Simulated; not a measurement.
# Mn2Al2In2, PBE: a self-consistent calculation at fixed positions

Program: an electronic-structure code (development build), plane waves with its own PAW datasets. The cell is a known structure type with other elements put in, then strained and with its atoms displaced. It was generated, and needn't be a real material.

## Input

Lengths are in Å, energies in eV and positions fractional. Keys for the starting density, mixing and convergence are left out.

```yaml
crystal:
  lattice:
    - [4.108854, 0.005366, -0.014984]
    - [0.005366, 4.186733, -0.008018]
    - [-0.022713, -0.012154, 6.314212]
  atoms:
    - { symbol: Mn, position: [0.995807, 0.003641, 0.008655] }
    - { symbol: Mn, position: [0.516056, 0.520281, 0.997444] }
    - { symbol: Al, position: [0.518368, 0.00646, 0.719219] }
    - { symbol: Al, position: [0.00917, 0.450808, 0.288357] }
    - { symbol: In, position: [0.540829, 0.01064, 0.276925] }
    - { symbol: In, position: [0.012994, 0.50195, 0.71948] }
kpoints:
  mp_grid: { grid: [5, 4, 3], shift: [0.5, 0.5, 0.5] }
magnetization:
  spin_polarized: false
scf:
  occupations: { method: fermi_dirac }
  lower_state_search: "off"
hamiltonian:
  pseudopotentials: { kind: paw }
  xc: pbe
basis:
  ecutwfc: 420
```

## Result

- Free energy: -20066.4992 eV per cell, -3344.4165 eV per atom (its zero depends on the PAW datasets)
- Energy extrapolated to zero smearing: -20066.3411 eV per cell
- Valence electrons: 62
- k-points at the start of the run: 30
- Spin: not polarised

Electrons near each atom are the smooth valence density's integral over a sphere (radii in Å: Mn 1.40, Al 1.40, In 1.40). The spheres may overlap, only waves up to 11 Å⁻¹ are summed, and the values aren't ionic charges.

| Atom | Electrons |
|---|---|
| Mn 1 | 14.52 |
| Mn 2 | 14.48 |
| Al 3 | 2.06 |
| Al 4 | 2.10 |
| In 5 | 11.71 |
| In 6 | 11.66 |

Long-wave Fourier components of the smooth valence density, as its integral over the cell times exp(-iG·r), in electrons:

| h k l | d, Å | Re | Im |
|---|---|---|---|
| 0 0 1 | 6.314 | 22.4 | -0.55 |
| 0 1 0 | 4.187 | 0.14 | 0.30 |
| 1 0 0 | 4.109 | 0.35 | 3.27 |
| 0 1 -1 | 3.495 | 1.25 | 17.3 |
| 0 1 1 | 3.483 | -0.63 | -14.6 |
| 1 0 -1 | 3.455 | -2.89 | -12.7 |
| 1 0 1 | 3.433 | 2.42 | 15.1 |
| 0 0 2 | 3.157 | 5.60 | -1.10 |
| 1 1 0 | 2.936 | 5.02 | 0.70 |
| 1 -1 0 | 2.929 | 5.02 | 2.93 |
| 1 1 -1 | 2.671 | 20.0 | -1.94 |
| 1 -1 -1 | 2.659 | 20.7 | 0.90 |
| 1 1 1 | 2.655 | 22.7 | -3.28 |
| 1 -1 1 | 2.654 | 22.5 | -0.02 |

This state isn't known to be the ground state.
